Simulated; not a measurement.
# Pt2O4Ir2, PBE with spin-orbit coupling: a self-consistent calculation at fixed positions

Program: an electronic-structure code (development build), plane waves with its own PAW datasets. The cell is a known structure type with other elements put in, at an estimated volume. It was generated, and needn't be a real material.

## Input

Lengths are in Å, energies in eV and positions fractional. Keys for the starting density, mixing and convergence are left out.

```yaml
crystal:
  lattice:
    - [2.785347, 0.0, 0.0]
    - [-1.392674, 2.412182, 0.0]
    - [0.0, 0.0, 11.752126]
  atoms:
    - { symbol: Pt, position: [0.3333, 0.6667, 0.25] }
    - { symbol: Pt, position: [0.6666, 0.3333, 0.75] }
    - { symbol: O, position: [0.3333, 0.6667, 0.0781] }
    - { symbol: O, position: [0.6666, 0.3333, 0.5781] }
    - { symbol: O, position: [0.3333, 0.6667, 0.4219] }
    - { symbol: O, position: [0.6667, 0.3334, 0.9219] }
    - { symbol: Ir, position: [0.0, 0.0, 0.0] }
    - { symbol: Ir, position: [0.0, 0.0, 0.5] }
kpoints:
  mp_grid: { grid: [7, 7, 2], shift: [0.0, 0.0, 0.5] }
magnetization:
  noncollinear: true
  spin_orbit: true
scf:
  occupations: { method: fermi_dirac }
hamiltonian:
  pseudopotentials: { kind: paw_fr }
  xc: pbe
basis:
  ecutwfc: 420
```

## Result

- Free energy: -51304.5535 eV per cell, -6413.0692 eV per atom (its zero depends on the PAW datasets)
- Energy extrapolated to zero smearing: -51304.5135 eV per cell
- Valence electrons: 94
- k-points at the start of the run: 49
- Spin: spinor wavefunctions, with every site's spin moment under 0.01 μB

Electrons near each atom are the smooth valence density's integral over a sphere (radii in Å: Pt 1.40, O 0.95, Ir 1.40). The spheres may overlap, only waves up to 11 Å⁻¹ are summed, and the values aren't ionic charges.

| Atom | Electrons |
|---|---|
| Pt 1 | 17.22 |
| Pt 2 | 17.22 |
| O 3 | 6.16 |
| O 4 | 6.16 |
| O 5 | 6.16 |
| O 6 | 6.16 |
| Ir 7 | 18.36 |
| Ir 8 | 18.36 |

Long-wave Fourier components of the smooth valence density, as its integral over the cell times exp(-iG·r), in electrons:

| h k l | d, Å | Re | Im |
|---|---|---|---|
| 0 0 2 | 5.876 | 10.0 | 0.00 |
| 0 0 4 | 2.938 | 34.3 | 0.00 |
| 0 1 0 | 2.412 | -0.19 | 0.00 |
| 1 -1 0 | 2.412 | -0.19 | 0.00 |
| 1 0 0 | 2.412 | -0.19 | 0.00 |
| 0 1 1 | 2.363 | 20.1 | 0.00 |
| 0 1 -1 | 2.363 | -20.1 | 0.00 |
| 1 -1 1 | 2.363 | 20.1 | 0.01 |
| 1 -1 -1 | 2.363 | -20.1 | -0.01 |
| 1 0 1 | 2.363 | -20.1 | 0.00 |
| 1 0 -1 | 2.363 | 20.1 | 0.01 |
| 0 1 2 | 2.232 | 17.7 | 0.00 |
| 0 1 -2 | 2.232 | 17.7 | 0.00 |
| 1 -1 2 | 2.232 | 17.7 | 0.00 |

This state isn't known to be the ground state.
